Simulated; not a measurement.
# Ir4V4, PBE: a self-consistent calculation at fixed positions

Program: an electronic-structure code (development build), plane waves with its own PAW datasets. The cell is strained, with displaced atoms. It was generated, and needn't be a real material.

## Input

Lengths are in Å, energies in eV and positions fractional. Keys for the starting density, mixing and convergence are left out.

```yaml
crystal:
  lattice:
    - [3.866155, -0.017193, 0.054802]
    - [0.033887, 3.876458, 3.599196]
    - [0.068274, -3.868481, 3.590639]
  atoms:
    - { symbol: Ir, position: [0.484536, 0.780384, 0.292711] }
    - { symbol: Ir, position: [0.48692, 0.274041, 0.759982] }
    - { symbol: Ir, position: [0.025879, 0.031111, 0.973425] }
    - { symbol: Ir, position: [0.010556, 0.508503, 0.495404] }
    - { symbol: V, position: [0.990189, 0.516182, 0.983342] }
    - { symbol: V, position: [0.018037, 0.991378, 0.476422] }
    - { symbol: V, position: [0.520483, 0.261039, 0.213192] }
    - { symbol: V, position: [0.493263, 0.767609, 0.770555] }
kpoints:
  mp_grid: { grid: [5, 4, 4], shift: [0.5, 0.0, 0.0] }
magnetization:
  spin_polarized: false
scf:
  occupations: { method: fermi_dirac }
  lower_state_search: "off"
hamiltonian:
  pseudopotentials: { kind: paw }
  xc: pbe
basis:
  ecutwfc: 420
```

## Result

- Free energy: -59393.6494 eV per cell, -7424.2062 eV per atom (its zero depends on the PAW datasets)
- Energy extrapolated to zero smearing: -59393.5176 eV per cell
- Valence electrons: 120
- k-points at the start of the run: 42
- Spin: not polarised

Electrons near each atom are the smooth valence density's integral over a sphere (radii in Å: Ir 1.40, V 1.40). The spheres may overlap, only waves up to 11 Å⁻¹ are summed, and the values aren't ionic charges.

| Atom | Electrons |
|---|---|
| Ir 1 | 16.37 |
| Ir 2 | 16.41 |
| Ir 3 | 16.40 |
| Ir 4 | 16.27 |
| V 5 | 12.69 |
| V 6 | 12.83 |
| V 7 | 12.69 |
| V 8 | 12.71 |

Long-wave Fourier components of the smooth valence density, as its integral over the cell times exp(-iG·r), in electrons:

| h k l | d, Å | Re | Im |
|---|---|---|---|
| 0 1 0 | 5.275 | 0.77 | -0.41 |
| 0 0 1 | 5.262 | 0.97 | 2.16 |
| 0 1 -1 | 3.872 | -0.93 | -5.01 |
| 1 0 0 | 3.865 | -0.06 | -4.64 |
| 0 1 1 | 3.594 | 7.79 | -9.50 |
| 1 0 1 | 3.156 | 0.23 | 1.41 |
| 1 1 0 | 3.140 | 0.26 | -2.71 |
| 1 -1 0 | 3.096 | -2.38 | -2.60 |
| 1 0 -1 | 3.076 | -2.52 | 0.49 |
| 1 -1 1 | 2.748 | 5.20 | 0.23 |
| 1 1 -1 | 2.723 | 4.50 | 1.16 |
| 1 1 1 | 2.670 | 0.35 | -0.60 |
| 0 2 0 | 2.637 | 0.40 | 3.65 |
| 0 0 2 | 2.631 | 1.35 | 11.2 |

This state isn't known to be the ground state.
